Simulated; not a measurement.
# Ti2O4, r2SCAN: a self-consistent calculation at fixed positions

Program: an electronic-structure code (development build), plane waves with its own PAW datasets. The cell is strained, with displaced atoms. It was generated, and needn't be a real material.

## Input

Lengths are in Å, energies in eV and positions fractional. Keys for the starting density, mixing and convergence are left out.

```yaml
crystal:
  lattice:
    - [-1.92725883, 1.81642084, 4.823921]
    - [2.03924103, -1.8825328, 4.89470922]
    - [1.90020941, 1.85548338, -4.85019895]
  atoms:
    - { symbol: Ti, position: [0.00813713, 0.99856225, 0.00799444], spin: 1.0 }
    - { symbol: Ti, position: [0.71811344, 0.24747045, 0.46463012], spin: 1.0 }
    - { symbol: O, position: [0.18394029, 0.17412363, 0.99971918], spin: 0.0 }
    - { symbol: O, position: [0.91339562, 0.4224274, 0.48865904], spin: 0.0 }
    - { symbol: O, position: [0.57826908, 0.08990021, 0.50745028], spin: 0.0 }
    - { symbol: O, position: [0.81790878, 0.84333474, 0.0048969], spin: 0.0 }
kpoints:
  mp_grid: { grid: [5, 5, 7], shift: [0.0, 0.5, 0.5] }
magnetization:
  spin_polarized: true
scf:
  occupations: { method: fermi_dirac }
hamiltonian:
  pseudopotentials: { kind: paw }
  xc: r2scan
basis:
  ecutwfc: 500
```

## Result

- Free energy: -7287.2556 eV per cell, -1214.5426 eV per atom (its zero depends on the PAW datasets)
- Energy extrapolated to zero smearing: -7287.2556 eV per cell
- Valence electrons: 48
- k-points at the start of the run: 88
- Spin: collinear, with every site's spin moment under 0.01 μB

Electrons near each atom are the smooth valence density's integral over a sphere (radii in Å: Ti 1.40, O 0.95). The spheres may overlap, only waves up to 11 Å⁻¹ are summed, and the values aren't ionic charges.

| Atom | Electrons |
|---|---|
| Ti 1 | 12.75 |
| Ti 2 | 13.22 |
| O 3 | 5.95 |
| O 4 | 5.90 |
| O 5 | 5.98 |
| O 6 | 5.91 |

Long-wave Fourier components of the smooth valence density, as its integral over the cell times exp(-iG·r), in electrons:

| h k l | d, Å | Re | Im |
|---|---|---|---|
| 1 1 -1 | 4.858 | -0.45 | 0.31 |
| 0 1 0 | 3.679 | 13.2 | -13.5 |
| 1 0 -1 | 3.622 | 11.9 | -12.5 |
| 0 1 -1 | 3.450 | 14.5 | 12.4 |
| 1 0 0 | 3.419 | 10.1 | 12.1 |
| 1 -1 0 | 2.704 | 0.05 | -1.77 |
| 0 0 1 | 2.667 | 0.16 | -2.02 |
| 1 2 -1 | 2.530 | -2.37 | -0.92 |
| 2 1 -2 | 2.474 | -1.53 | -1.42 |
| 1 2 -2 | 2.445 | -2.44 | 2.95 |
| 2 2 -2 | 2.429 | 6.49 | 0.39 |
| 2 1 -1 | 2.412 | -0.52 | 2.07 |
| 0 2 -1 | 2.389 | 3.78 | 0.02 |
| 1 1 0 | 2.343 | 3.35 | 1.33 |

This state isn't known to be the ground state.
